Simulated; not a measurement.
# Sb4Se4NiI3, a composed functional: a self-consistent calculation at fixed positions

Program: an electronic-structure code (development build), plane waves with its own PAW datasets. The cell is a crystal's, with a point defect. It was generated, and needn't be a real material.

## Input

Lengths are in Å, energies in eV and positions fractional. Keys for the starting density, mixing and convergence are left out.

```yaml
crystal:
  lattice:
    - [8.433033, -0.000523, 0.015033]
    - [-0.000248, 4.021093, 0.010402]
    - [0.017995, 0.026243, 10.170913]
  atoms:
    - { symbol: Sb, position: [0.112974, 0.285015, 0.123942] }
    - { symbol: Sb, position: [0.368109, 0.752618, 0.627313] }
    - { symbol: Sb, position: [0.63252, 0.219049, 0.373122] }
    - { symbol: Sb, position: [0.847748, 0.743725, 0.850003] }
    - { symbol: Se, position: [0.814776, 0.300011, 0.058545] }
    - { symbol: Se, position: [0.646454, 0.848268, 0.573335] }
    - { symbol: Se, position: [0.296746, 0.240695, 0.502808] }
    - { symbol: Se, position: [0.205297, 0.715613, 0.95766] }
    - { symbol: Ni, position: [0.547198, 0.225185, 0.842592] }
    - { symbol: I, position: [0.015473, 0.76403, 0.306779] }
    - { symbol: I, position: [0.960576, 0.216648, 0.649538] }
    - { symbol: I, position: [0.503782, 0.734303, 0.175096] }
kpoints:
  mp_grid: { grid: [2, 5, 2], shift: [0.5, 0.0, 0.0] }
magnetization:
  spin_polarized: false
scf:
  occupations: { method: fermi_dirac }
  lower_state_search: "off"
hamiltonian:
  pseudopotentials: { kind: paw }
  xc: { exchange: { b88: 0.9, slater: 0.1 }, correlation: lyp }
basis:
  ecutwfc: 420
```

## Result

- Free energy: -76134.1993 eV per cell, -6344.5166 eV per atom (its zero depends on the PAW datasets)
- Energy extrapolated to zero smearing: -76134.0652 eV per cell
- Valence electrons: 193
- k-points at the start of the run: 10
- Spin: not polarised

Electrons near each atom are the smooth valence density's integral over a sphere (radii in Å: Sb 1.40, Se 1.40, Ni 1.38, I 1.40). The spheres may overlap, only waves up to 11 Å⁻¹ are summed, and the values aren't ionic charges.

| Atom | Electrons |
|---|---|
| Sb 1 | 13.13 |
| Sb 2 | 13.29 |
| Sb 3 | 12.95 |
| Sb 4 | 12.89 |
| Se 5 | 14.99 |
| Se 6 | 15.17 |
| Se 7 | 15.17 |
| Se 8 | 14.98 |
| Ni 9 | 16.96 |
| I 10 | 15.17 |
| I 11 | 15.13 |
| I 12 | 15.08 |

Long-wave Fourier components of the smooth valence density, as its integral over the cell times exp(-iG·r), in electrons:

| h k l | d, Å | Re | Im |
|---|---|---|---|
| 0 0 1 | 10.171 | 0.54 | 5.32 |
| 1 0 0 | 8.433 | -4.83 | 6.94 |
| 1 0 1 | 6.503 | 10.4 | -4.40 |
| 1 0 -1 | 6.481 | 21.0 | 12.1 |
| 0 0 2 | 5.085 | 10.6 | -14.8 |
| 1 0 2 | 4.362 | -13.4 | -17.2 |
| 1 0 -2 | 4.348 | 7.15 | -8.78 |
| 2 0 0 | 4.216 | 11.1 | -8.97 |
| 0 1 0 | 4.021 | 5.73 | -3.87 |
| 2 0 1 | 3.900 | -23.2 | -11.4 |
| 2 0 -1 | 3.890 | 17.7 | 5.08 |
| 0 1 1 | 3.746 | -15.8 | 10.7 |
| 0 1 -1 | 3.733 | -19.3 | -4.90 |
| 1 -1 0 | 3.630 | -18.2 | 10.3 |

This state isn't known to be the ground state.
